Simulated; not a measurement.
# Ca4B4, a composed functional: a self-consistent calculation at fixed positions

Program: an electronic-structure code (development build), plane waves with its own PAW datasets. The cell is a known structure type with other elements put in, at an estimated volume, with no exact symmetry. It was generated, and needn't be a real material.

## Input

Lengths are in Å, energies in eV and positions fractional. Keys for the starting density, mixing and convergence are left out.

```yaml
crystal:
  lattice:
    - [3.94317667, -0.03804193, -0.02848627]
    - [2.02834045, -5.94735592, -0.03981922]
    - [0.04249806, -0.02557608, -5.92176693]
  atoms:
    - { symbol: Ca, position: [0.44924, 0.104606, 0.7562] }
    - { symbol: Ca, position: [0.55457, 0.887981, 0.254495] }
    - { symbol: B, position: [0.09818, 0.812697, 0.937281] }
    - { symbol: B, position: [0.904826, 0.19609, 0.444625] }
    - { symbol: B, position: [0.902567, 0.190362, 0.05797] }
    - { symbol: B, position: [0.09311, 0.801926, 0.558212] }
    - { symbol: Ca, position: [0.729237, 0.548475, 0.747009] }
    - { symbol: Ca, position: [0.28861, 0.453518, 0.244733] }
kpoints:
  mp_grid: { grid: [5, 3, 3], shift: [0.5, 0.5, 0.5] }
magnetization:
  spin_polarized: false
scf:
  occupations: { method: gaussian, width: 0.0515 }
  lower_state_search: "off"
hamiltonian:
  pseudopotentials: { kind: paw }
  xc: { exchange: { pbe: 0.71, slater: 0.29 }, correlation: lyp }
basis:
  ecutwfc: 420
```

## Result

- Free energy: -7802.9007 eV per cell, -975.3626 eV per atom (its zero depends on the PAW datasets)
- Energy extrapolated to zero smearing: -7802.8965 eV per cell
- Valence electrons: 52
- k-points at the start of the run: 23
- Spin: not polarised

Electrons near each atom are the smooth valence density's integral over a sphere (radii in Å: Ca 1.40, B 1.15). The spheres may overlap, only waves up to 11 Å⁻¹ are summed, and the values aren't ionic charges.

| Atom | Electrons |
|---|---|
| Ca 1 | 8.63 |
| Ca 2 | 8.61 |
| B 3 | 2.45 |
| B 4 | 2.42 |
| B 5 | 2.44 |
| B 6 | 2.45 |
| Ca 7 | 8.61 |
| Ca 8 | 8.60 |

Long-wave Fourier components of the smooth valence density, as its integral over the cell times exp(-iG·r), in electrons:

| h k l | d, Å | Re | Im |
|---|---|---|---|
| 0 1 0 | 5.927 | 0.62 | 0.40 |
| 0 0 1 | 5.921 | 0.16 | 0.12 |
| 0 1 1 | 4.207 | 2.11 | -0.18 |
| 0 1 -1 | 4.171 | -1.79 | -0.71 |
| 1 1 0 | 3.763 | -7.76 | -0.04 |
| 1 0 0 | 3.720 | -8.77 | 0.31 |
| 1 1 1 | 3.199 | 6.68 | -0.36 |
| 1 0 1 | 3.165 | -6.83 | 0.23 |
| 1 1 -1 | 3.152 | -6.50 | 1.08 |
| 1 0 -1 | 3.135 | 6.47 | -1.08 |
| 0 2 0 | 2.964 | 7.15 | 0.02 |
| 0 0 2 | 2.961 | -18.0 | 0.19 |
| 1 2 0 | 2.818 | -2.74 | -0.49 |
| 1 -1 0 | 2.765 | -2.11 | -0.07 |

This state isn't known to be the ground state.
